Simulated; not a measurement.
# LuFe2Sr4, a composed functional: a self-consistent calculation at fixed positions

Program: an electronic-structure code (development build), plane waves with its own PAW datasets. The cell is a known structure type with other elements put in, at an estimated volume. It was generated, and needn't be a real material.

## Input

Lengths are in Å, energies in eV and positions fractional. Keys for the starting density, mixing and convergence are left out.

```yaml
crystal:
  lattice:
    - [4.489769, 0.0, 0.0]
    - [-2.244885, 3.888258, 0.0]
    - [0.0, -2.592168, 10.996281]
  atoms:
    - { symbol: Lu, position: [0.0, 0.0, 0.0] }
    - { symbol: Fe, position: [0.21518, 0.43036, 0.64554] }
    - { symbol: Fe, position: [0.78482, 0.56964, 0.35446] }
    - { symbol: Sr, position: [0.1281, 0.2562, 0.3843] }
    - { symbol: Sr, position: [0.8719, 0.7438, 0.6157] }
    - { symbol: Sr, position: [0.2926, 0.5852, 0.8778] }
    - { symbol: Sr, position: [0.7074, 0.4148, 0.1222] }
kpoints:
  mp_grid: { grid: [5, 5, 2], shift: [0.0, 0.5, 0.5] }
magnetization:
  spin_polarized: false
scf:
  occupations: { method: fermi_dirac }
  lower_state_search: "off"
hamiltonian:
  pseudopotentials: { kind: paw }
  xc: { exchange: r2scan, correlation: pbe }
basis:
  ecutwfc: 500
```

## Result

- Free energy: -37914.7842 eV per cell, -5416.3977 eV per atom (its zero depends on the PAW datasets)
- Energy extrapolated to zero smearing: -37914.5285 eV per cell
- Valence electrons: 97
- k-points at the start of the run: 15
- Spin: not polarised

Electrons near each atom are the smooth valence density's integral over a sphere (radii in Å: Lu 1.40, Fe 1.40, Sr 1.40). The spheres may overlap, only waves up to 11 Å⁻¹ are summed, and the values aren't ionic charges.

| Atom | Electrons |
|---|---|
| Lu 1 | 23.13 |
| Fe 2 | 15.67 |
| Fe 3 | 15.67 |
| Sr 4 | 8.32 |
| Sr 5 | 8.32 |
| Sr 6 | 8.35 |
| Sr 7 | 8.35 |

Long-wave Fourier components of the smooth valence density, as its integral over the cell times exp(-iG·r), in electrons:

| h k l | d, Å | Re | Im |
|---|---|---|---|
| 0 0 1 | 10.996 | 4.57 | 0.00 |
| 0 0 2 | 5.498 | 16.8 | 0.00 |
| 0 1 -1 | 3.861 | 30.0 | 0.00 |
| 1 0 0 | 3.861 | 30.0 | 0.00 |
| 1 -1 0 | 3.861 | 30.0 | 0.00 |
| 0 1 0 | 3.784 | -14.7 | 0.00 |
| 1 0 -1 | 3.784 | -14.7 | 0.00 |
| 1 -1 1 | 3.784 | -14.7 | 0.00 |
| 0 0 3 | 3.665 | 41.5 | 0.00 |
| 0 1 -2 | 3.517 | 28.9 | 0.00 |
| 1 -1 -1 | 3.517 | 28.9 | 0.00 |
| 1 0 1 | 3.517 | 28.9 | 0.00 |
| 1 0 -2 | 3.350 | 23.3 | 0.00 |
| 0 1 1 | 3.350 | 23.3 | 0.00 |

This state isn't known to be the ground state.
